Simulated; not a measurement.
# O3Ho2, PBE: a self-consistent calculation at fixed positions

Program: an electronic-structure code (development build), plane waves with its own PAW datasets. The cell is a known structure type with other elements put in, then strained and with its atoms displaced. It was generated, and needn't be a real material.

## Input

Lengths are in Å, energies in eV and positions fractional. Keys for the starting density, mixing and convergence are left out.

```yaml
crystal:
  lattice:
    - [2.01773, 3.407283, 0.024544]
    - [-1.901331, 3.34008, 0.039819]
    - [-0.023553, 0.057297, 5.864046]
  atoms:
    - { symbol: O, position: [0.987305, 0.997863, 0.000137] }
    - { symbol: O, position: [0.323112, 0.344811, 0.639451] }
    - { symbol: O, position: [0.641803, 0.713126, 0.342941] }
    - { symbol: Ho, position: [0.345037, 0.332064, 0.238447] }
    - { symbol: Ho, position: [0.643898, 0.682114, 0.776981] }
kpoints:
  mp_grid: { grid: [5, 5, 3], shift: [0.0, 0.5, 0.5] }
magnetization:
  spin_polarized: false
scf:
  occupations: { method: fermi_dirac }
  lower_state_search: "off"
hamiltonian:
  pseudopotentials: { kind: paw }
  xc: pbe
basis:
  ecutwfc: 420
```

## Result

- Free energy: -24343.1230 eV per cell, -4868.6246 eV per atom (its zero depends on the PAW datasets)
- Energy extrapolated to zero smearing: -24342.4685 eV per cell
- Valence electrons: 60
- k-points at the start of the run: 38
- Spin: not polarised

Electrons near each atom are the smooth valence density's integral over a sphere (radii in Å: O 0.95, Ho 1.40). The spheres may overlap, only waves up to 11 Å⁻¹ are summed, and the values aren't ionic charges.

| Atom | Electrons |
|---|---|
| O 1 | 5.54 |
| O 2 | 5.60 |
| O 3 | 5.62 |
| Ho 4 | 18.92 |
| Ho 5 | 18.81 |

Long-wave Fourier components of the smooth valence density, as the integral over the cell of the density times exp(-iG·r), in electrons:

| h k l | d, Å | Re | Im |
|---|---|---|---|
| 0 0 1 | 5.863 | 3.26 | -0.60 |
| 1 0 0 | 3.439 | -17.8 | -0.81 |
| 1 1 0 | 3.372 | -13.7 | 0.98 |
| 0 1 0 | 3.337 | -12.1 | 1.37 |
| 1 0 1 | 2.970 | -10.0 | 2.18 |
| 1 0 -1 | 2.963 | 20.8 | 1.82 |
| 1 1 1 | 2.948 | 23.6 | -0.83 |
| 0 0 2 | 2.932 | -23.9 | 2.21 |
| 0 1 1 | 2.922 | -11.7 | 1.27 |
| 1 1 -1 | 2.898 | -11.6 | -1.68 |
| 0 1 -1 | 2.880 | 22.0 | 1.18 |
| 1 1 2 | 2.234 | 23.9 | -0.90 |
| 1 0 2 | 2.234 | 7.07 | -1.22 |
| 1 0 -2 | 2.228 | 26.3 | 2.41 |

This state isn't known to be the ground state. Spin polarisation was switched off, and a magnetic state may lie much lower.
